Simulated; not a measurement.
# Sn2ZnNa6, r2SCAN: a self-consistent calculation at fixed positions

Program: an electronic-structure code (development build), plane waves with its own PAW datasets. The cell is strained, with displaced atoms. It was generated, and needn't be a real material.

## Input

Lengths are in Å, energies in eV and positions fractional. Keys for the starting density, mixing and convergence are left out.

```yaml
crystal:
  lattice:
    - [-0.096503, 5.427192, 0.031025]
    - [5.164892, -2.802433, -0.105179]
    - [1.49224, -0.075344, -9.06897]
  atoms:
    - { symbol: Sn, position: [0.142522, 0.29073, 0.744018] }
    - { symbol: Sn, position: [0.867147, 0.718306, 0.253112] }
    - { symbol: Zn, position: [0.998253, 0.003992, 0.99477] }
    - { symbol: Na, position: [0.466867, 0.92912, 0.724838] }
    - { symbol: Na, position: [0.516648, 0.059802, 0.274651] }
    - { symbol: Na, position: [0.294844, 0.586218, 0.067708] }
    - { symbol: Na, position: [0.701645, 0.408931, 0.923154] }
    - { symbol: Na, position: [0.1772, 0.351767, 0.406288] }
    - { symbol: Na, position: [0.828772, 0.655823, 0.587654] }
kpoints:
  mp_grid: { grid: [4, 4, 2], shift: [0.0, 0.0, 0.5] }
magnetization:
  spin_polarized: false
scf:
  occupations: { method: fermi_dirac }
  lower_state_search: "off"
hamiltonian:
  pseudopotentials: { kind: paw }
  xc: r2scan
basis:
  ecutwfc: 500
```

## Result

- Free energy: -24336.5634 eV per cell, -2704.0626 eV per atom (its zero depends on the PAW datasets)
- Energy extrapolated to zero smearing: -24336.5487 eV per cell
- Valence electrons: 94
- k-points at the start of the run: 16
- Spin: not polarised

Electrons near each atom are the smooth valence density's integral over a sphere (radii in Å: Sn 1.40, Zn 1.40, Na 1.40). The spheres may overlap, only waves up to 11 Å⁻¹ are summed, and the values aren't ionic charges.

| Atom | Electrons |
|---|---|
| Sn 1 | 12.33 |
| Sn 2 | 12.31 |
| Zn 3 | 11.24 |
| Na 4 | 8.25 |
| Na 5 | 8.24 |
| Na 6 | 8.25 |
| Na 7 | 8.25 |
| Na 8 | 8.24 |
| Na 9 | 8.24 |

Long-wave Fourier components of the smooth valence density, as its integral over the cell times exp(-iG·r), in electrons:

| h k l | d, Å | Re | Im |
|---|---|---|---|
| 0 0 1 | 9.041 | 9.01 | 0.53 |
| 0 1 0 | 5.032 | -2.79 | 0.39 |
| 1 -1 0 | 4.842 | 11.9 | 0.15 |
| 0 1 1 | 4.776 | 16.5 | -1.01 |
| 1 0 0 | 4.711 | 12.1 | -1.29 |
| 0 0 2 | 4.521 | -10.6 | 1.00 |
| 1 -1 -1 | 4.449 | 9.98 | 0.45 |
| 1 0 1 | 4.312 | 7.07 | -0.06 |
| 1 -1 1 | 4.108 | -4.57 | 0.63 |
| 0 1 -1 | 4.096 | -7.57 | -0.08 |
| 1 0 -1 | 4.056 | -2.54 | 0.32 |
| 0 1 2 | 3.710 | 7.46 | -0.07 |
| 1 -1 -2 | 3.474 | 10.3 | 0.46 |
| 1 0 2 | 3.391 | 9.92 | 0.91 |

This state isn't known to be the ground state.
